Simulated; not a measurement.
# VC, r2SCAN: a self-consistent calculation at fixed positions

Program: an electronic-structure code (development build), plane waves with its own PAW datasets. The cell is a known structure type with other elements put in, at an estimated volume. It was generated, and needn't be a real material.

## Input

Lengths are in Å, energies in eV and positions fractional. Keys for the starting density, mixing and convergence are left out.

```yaml
crystal:
  lattice:
    - [2.80253608, 0.0, 0.0]
    - [-1.40126804, 2.4270713, 0.0]
    - [0.0, 0.0, 2.73714971]
  atoms:
    - { symbol: V, position: [0.0, 0.0, 0.0] }
    - { symbol: C, position: [0.6667, 0.3333, 0.5] }
kpoints:
  mp_grid: { grid: [7, 7, 7], shift: [0.0, 0.0, 0.0] }
magnetization:
  spin_polarized: false
scf:
  occupations: { method: fermi_dirac, width: 0.0403 }
  lower_state_search: "off"
hamiltonian:
  pseudopotentials: { kind: paw }
  xc: r2scan
basis:
  ecutwfc: 500
```

## Result

- Free energy: -3168.9704 eV per cell, -1584.4852 eV per atom (its zero depends on the PAW datasets)
- Energy extrapolated to zero smearing: -3168.9632 eV per cell
- Valence electrons: 17
- k-points at the start of the run: 64
- Spin: not polarised

Electrons near each atom are the smooth valence density's integral over a sphere (radii in Å: V 1.40, C 1.06). The spheres may overlap, only waves up to 11 Å⁻¹ are summed, and the values aren't ionic charges.

| Atom | Electrons |
|---|---|
| V 1 | 12.98 |
| C 2 | 3.95 |

Long-wave Fourier components of the smooth valence density, as the integral over the cell of the density times exp(-iG·r), in electrons:

| h k l | d, Å | Re | Im |
|---|---|---|---|
| 0 0 1 | 2.737 | 5.52 | 0.00 |
| 0 1 0 | 2.427 | 6.10 | -1.59 |
| 1 0 0 | 2.427 | 6.10 | 1.59 |
| 1 -1 0 | 2.427 | 6.10 | -1.59 |
| 0 1 1 | 1.816 | 5.45 | 0.76 |
| 0 1 -1 | 1.816 | 5.45 | 0.76 |
| 1 0 1 | 1.816 | 5.45 | -0.76 |
| 1 0 -1 | 1.816 | 5.45 | -0.76 |
| 1 -1 1 | 1.816 | 5.45 | 0.76 |
| 1 -1 -1 | 1.816 | 5.45 | 0.76 |
| 1 1 0 | 1.401 | 3.58 | 0.00 |
| 2 -1 0 | 1.401 | 3.58 | 0.00 |
| 1 -2 0 | 1.401 | 3.58 | 0.00 |
| 0 0 2 | 1.369 | 3.30 | 0.00 |

This state isn't known to be the ground state.
